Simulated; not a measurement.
# Ba2S6Ta2, r2SCAN: a self-consistent calculation at fixed positions

Program: an electronic-structure code (development build), plane waves with its own PAW datasets. The cell is a crystal's, with a point defect. It was generated, and needn't be a real material.

## Input

Lengths are in Å, energies in eV and positions fractional. Keys for the starting density, mixing and convergence are left out.

```yaml
crystal:
  lattice:
    - [6.988308, -0.043288, -0.020355]
    - [-3.531642, 5.951677, 0.101933]
    - [-0.017079, 0.088895, 5.820091]
  atoms:
    - { symbol: Ba, position: [0.342891, 0.694429, 0.773432] }
    - { symbol: Ba, position: [0.694185, 0.369235, 0.264262] }
    - { symbol: S, position: [0.176206, 0.3393, 0.22644] }
    - { symbol: S, position: [0.840581, 0.159332, 0.758741] }
    - { symbol: Ta, position: [0.626283, 0.802441, 0.217307] }
    - { symbol: S, position: [0.80416, 0.639635, 0.752536] }
    - { symbol: S, position: [0.212319, 0.850631, 0.260418] }
    - { symbol: S, position: [0.343263, 0.150561, 0.728692] }
    - { symbol: S, position: [0.976795, 0.98236, 0.033214] }
    - { symbol: Ta, position: [0.005551, 0.043712, 0.491843] }
kpoints:
  mp_grid: { grid: [3, 3, 3], shift: [0.5, 0.5, 0.0] }
magnetization:
  spin_polarized: false
scf:
  occupations: { method: gaussian, width: 0.2008 }
  lower_state_search: "off"
hamiltonian:
  pseudopotentials: { kind: paw }
  xc: r2scan
basis:
  ecutwfc: 500
```

## Result

- Free energy: -37258.0607 eV per cell, -3725.8061 eV per atom (its zero depends on the PAW datasets)
- Energy extrapolated to zero smearing: -37257.9930 eV per cell
- Valence electrons: 82
- k-points at the start of the run: 14
- Spin: not polarised

Electrons near each atom are the smooth valence density's integral over a sphere (radii in Å: Ba 1.40, S 1.32, Ta 1.40). The spheres may overlap, only waves up to 11 Å⁻¹ are summed, and the values aren't ionic charges.

| Atom | Electrons |
|---|---|
| Ba 1 | 7.36 |
| Ba 2 | 7.34 |
| S 3 | 5.43 |
| S 4 | 5.39 |
| Ta 5 | 11.13 |
| S 6 | 5.19 |
| S 7 | 5.24 |
| S 8 | 5.31 |
| S 9 | 5.40 |
| Ta 10 | 11.22 |

Long-wave Fourier components of the smooth valence density, as its integral over the cell times exp(-iG·r), in electrons:

| h k l | d, Å | Re | Im |
|---|---|---|---|
| 1 -1 0 | 6.053 | 13.9 | 7.48 |
| 1 0 0 | 5.987 | 6.31 | 4.15 |
| 0 1 0 | 5.928 | 13.8 | 4.66 |
| 0 0 1 | 5.818 | -3.25 | -6.90 |
| 1 -1 -1 | 4.238 | -6.71 | 5.63 |
| 0 1 1 | 4.217 | -2.31 | 4.70 |
| 1 0 1 | 4.195 | -1.17 | 3.52 |
| 1 -1 1 | 4.152 | -1.29 | -1.47 |
| 1 0 -1 | 4.150 | -10.6 | -0.80 |
| 0 1 -1 | 4.090 | -7.41 | 5.79 |
| 2 -1 0 | 3.494 | 8.66 | 2.87 |
| 1 -2 0 | 3.458 | 15.6 | 5.21 |
| 1 1 0 | 3.422 | 7.78 | -9.26 |
| 2 -2 0 | 3.026 | -5.23 | 7.13 |

This state isn't known to be the ground state.
